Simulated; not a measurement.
# O16Nb4La4, r2SCAN: a self-consistent calculation at fixed positions

Program: an electronic-structure code (development build), plane waves with its own PAW datasets. The cell is disordered. It was generated, and needn't be a real material.

## Input

Lengths are in Å, energies in eV and positions fractional. Keys for the starting density, mixing and convergence are left out.

```yaml
crystal:
  lattice:
    - [7.664853, -0.305261, -0.948541]
    - [0.046797, 7.024399, 0.406732]
    - [-0.948226, 0.40587, 6.633138]
  atoms:
    - { symbol: O, position: [0.346116, 0.236509, 0.934459] }
    - { symbol: O, position: [0.050839, 0.375115, 0.422308] }
    - { symbol: O, position: [0.845277, 0.395583, 0.71143] }
    - { symbol: O, position: [0.864123, 0.996034, 0.290966] }
    - { symbol: O, position: [0.090231, 0.109548, 0.421574] }
    - { symbol: O, position: [0.245304, 0.939159, 0.416356] }
    - { symbol: O, position: [0.824219, 0.321744, 0.397494] }
    - { symbol: O, position: [0.561596, 0.676506, 0.040223] }
    - { symbol: Nb, position: [0.824433, 0.658172, 0.366483] }
    - { symbol: Nb, position: [0.375525, 0.94273, 0.815752] }
    - { symbol: Nb, position: [0.654944, 0.213468, 0.007935] }
    - { symbol: Nb, position: [0.821517, 0.675838, 0.888223] }
    - { symbol: La, position: [0.168807, 0.543987, 0.755856] }
    - { symbol: La, position: [0.655817, 0.025741, 0.537048] }
    - { symbol: La, position: [0.33668, 0.369213, 0.280643] }
    - { symbol: La, position: [0.032384, 0.091721, 0.939213] }
    - { symbol: O, position: [0.066409, 0.883375, 0.560268] }
    - { symbol: O, position: [0.552319, 0.823996, 0.225406] }
    - { symbol: O, position: [0.189232, 0.659014, 0.377551] }
    - { symbol: O, position: [0.049595, 0.846079, 0.262884] }
    - { symbol: O, position: [0.403893, 0.759739, 0.513871] }
    - { symbol: O, position: [0.233363, 0.222547, 0.620254] }
    - { symbol: O, position: [0.937594, 0.246836, 0.228604] }
    - { symbol: O, position: [0.221204, 0.775932, 0.046985] }
kpoints:
  mp_grid: { grid: [3, 3, 3], shift: [0.5, 0.0, 0.5] }
magnetization:
  spin_polarized: false
scf:
  occupations: { method: fermi_dirac, width: 0.0279 }
  lower_state_search: "off"
hamiltonian:
  pseudopotentials: { kind: paw }
  xc: r2scan
basis:
  ecutwfc: 500
```

## Result

- Free energy: -52368.4500 eV per cell, -2182.0187 eV per atom (its zero depends on the PAW datasets)
- Energy extrapolated to zero smearing: -52368.4269 eV per cell
- Valence electrons: 192
- k-points at the start of the run: 14
- Spin: not polarised

Electrons near each atom are the smooth valence density's integral over a sphere (radii in Å: O 0.95, Nb 1.40, La 1.40). The spheres may overlap, only waves up to 11 Å⁻¹ are summed, and the values aren't ionic charges.

| Atom | Electrons |
|---|---|
| O 1 | 5.64 |
| O 2 | 5.56 |
| O 3 | 5.50 |
| O 4 | 5.54 |
| O 5 | 5.46 |
| O 6 | 5.49 |
| O 7 | 5.51 |
| O 8 | 5.46 |
| Nb 9 | 10.86 |
| Nb 10 | 10.95 |
| Nb 11 | 10.97 |
| Nb 12 | 10.93 |
| La 13 | 8.23 |
| La 14 | 8.23 |
| La 15 | 8.10 |
| La 16 | 8.22 |
| O 17 | 5.51 |
| O 18 | 5.47 |
| O 19 | 5.48 |
| O 20 | 5.48 |
| O 21 | 5.45 |
| O 22 | 5.54 |
| O 23 | 5.58 |
| O 24 | 5.50 |

Long-wave Fourier components of the smooth valence density, as the integral over the cell of the density times exp(-iG·r), in electrons:

| h k l | d, Å | Re | Im |
|---|---|---|---|
| 1 0 0 | 7.455 | 20.1 | -6.79 |
| 0 1 0 | 6.988 | 15.2 | 6.33 |
| 0 0 1 | 6.436 | -8.91 | -12.5 |
| 1 0 -1 | 5.657 | -27.2 | 17.6 |
| 1 -1 0 | 5.123 | -8.82 | -3.09 |
| 1 1 0 | 5.074 | -3.35 | -13.2 |
| 0 1 1 | 5.017 | 2.28 | -2.92 |
| 1 -1 -1 | 4.639 | -6.33 | 3.01 |
| 0 1 -1 | 4.494 | -4.63 | -2.02 |
| 1 0 1 | 4.343 | -9.90 | -0.46 |
| 1 1 -1 | 4.189 | -1.06 | 19.4 |
| 1 1 1 | 3.808 | 6.26 | -10.3 |
| 2 0 0 | 3.728 | -14.9 | 5.88 |
| 2 0 -1 | 3.668 | 7.47 | 9.65 |

This state isn't known to be the ground state.
